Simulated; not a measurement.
# AgLu, a composed functional: a self-consistent calculation at fixed positions

Program: an electronic-structure code (development build), plane waves with its own PAW datasets. The cell is a known structure type with other elements put in, then strained and with its atoms displaced. It was generated, and needn't be a real material.

## Input

Lengths are in Å, energies in eV and positions fractional. Keys for the starting density, mixing and convergence are left out.

```yaml
crystal:
  lattice:
    - [3.66679, 0.025916, 0.034196]
    - [0.025916, 3.642485, 0.053092]
    - [0.034196, 0.053092, 3.690026]
  atoms:
    - { symbol: Ag, position: [0.42694, 0.545393, 0.583507] }
    - { symbol: Lu, position: [0.944785, 0.949913, 0.929266] }
kpoints:
  mp_grid: { grid: [5, 5, 5], shift: [0.5, 0.0, 0.5] }
magnetization:
  spin_polarized: false
scf:
  occupations: { method: fermi_dirac }
  lower_state_search: "off"
hamiltonian:
  pseudopotentials: { kind: paw }
  xc:
    exchange: { pbe: { weight: 1.0, kappa: 0.549, mu: 0.265 } }
    correlation: lda
basis:
  ecutwfc: 420
```

## Result

- Free energy: -22530.5674 eV per cell, -11265.2837 eV per atom (its zero depends on the PAW datasets)
- Energy extrapolated to zero smearing: -22530.5467 eV per cell
- Valence electrons: 44
- k-points at the start of the run: 63
- Spin: not polarised

Electrons near each atom are the smooth valence density's integral over a sphere (radii in Å: Ag 1.40, Lu 1.40). The spheres may overlap, only waves up to 11 Å⁻¹ are summed, and the values aren't ionic charges.

| Atom | Electrons |
|---|---|
| Ag 1 | 18.23 |
| Lu 2 | 22.88 |

Long-wave Fourier components of the smooth valence density, as its integral over the cell times exp(-iG·r), in electrons:

| h k l | d, Å | Re | Im |
|---|---|---|---|
| 0 0 1 | 3.688 | 4.73 | 15.5 |
| 1 0 0 | 3.666 | 4.99 | 0.09 |
| 0 1 0 | 3.641 | 4.28 | 9.93 |
| 0 1 1 | 2.629 | 19.2 | 2.64 |
| 1 0 1 | 2.624 | 22.4 | 10.5 |
| 1 1 0 | 2.601 | 23.4 | 11.6 |
| 1 0 -1 | 2.577 | 21.6 | 7.74 |
| 1 -1 0 | 2.566 | 23.6 | 8.01 |
| 0 1 -1 | 2.555 | 26.1 | 0.61 |
| 1 1 1 | 2.160 | -2.45 | 15.3 |
| 1 -1 -1 | 2.114 | 9.62 | -13.8 |
| 1 -1 1 | 2.099 | 3.16 | 4.15 |
| 1 1 -1 | 2.093 | 6.17 | -2.81 |
| 0 0 2 | 1.844 | 10.9 | 2.52 |

This state isn't known to be the ground state.
